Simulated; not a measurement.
# SePb, PBE: a self-consistent calculation at fixed positions

Program: an electronic-structure code (development build), plane waves with its own PAW datasets. The system is an isolated atom, molecule or cluster in a periodic box.

## Input

Lengths are in Å, energies in eV and positions fractional. Keys for the starting density, mixing and convergence are left out.

```yaml
crystal:
  lattice:
    - [12.088672, 0.0, 0.0]
    - [0.0, 12.934994, 0.0]
    - [0.0, 0.0, 12.129667]
  atoms:
    - { symbol: Se, position: [0.84186, 0.932841, 0.190442] }
    - { symbol: Pb, position: [0.968272, 0.788622, 0.137267] }
kpoints:
  mp_grid: { grid: [1, 1, 1], shift: [0.0, 0.0, 0.0] }
magnetization:
  spin_polarized: false
scf:
  occupations: { method: fermi_dirac }
  lower_state_search: "off"
hamiltonian:
  pseudopotentials: { kind: paw }
  xc: pbe
basis:
  ecutwfc: 420
```

## Result

- Free energy: -17374.5673 eV per cell, -8687.2837 eV per atom (its zero depends on the PAW datasets)
- Energy extrapolated to zero smearing: -17374.5673 eV per cell
- Valence electrons: 30
- k-points at the start of the run: 1
- Spin: not polarised

Electrons near each atom are the smooth valence density's integral over a sphere (radii in Å: Se 1.40, Pb 1.40). The spheres may overlap, only waves up to 11 Å⁻¹ are summed, and the values aren't ionic charges.

| Atom | Electrons |
|---|---|
| Se 1 | 14.85 |
| Pb 2 | 11.94 |

Long-wave Fourier components of the smooth valence density, as its integral over the cell times exp(-iG·r), in electrons:

| h k l | d, Å | Re | Im |
|---|---|---|---|
| 0 1 0 | 12.935 | 17.7 | 19.3 |
| 0 0 1 | 12.130 | 14.3 | -24.7 |
| 1 0 0 | 12.089 | 21.4 | 15.9 |
| 0 1 1 | 8.848 | 22.3 | -5.13 |
| 0 1 -1 | 8.848 | -8.07 | 25.6 |
| 1 1 0 | 8.832 | 2.92 | 27.8 |
| 1 -1 0 | 8.832 | 18.4 | -2.98 |
| 1 0 1 | 8.562 | 24.9 | -10.8 |
| 1 0 -1 | 8.562 | -2.80 | 23.4 |
| 1 1 1 | 7.140 | 24.1 | 10.7 |
| 1 1 -1 | 7.140 | -21.7 | 15.8 |
| 1 -1 1 | 7.140 | 7.20 | -19.8 |
| 1 -1 -1 | 7.140 | 8.68 | 11.6 |
| 0 2 0 | 6.468 | -0.62 | 16.5 |

This state isn't known to be the ground state.
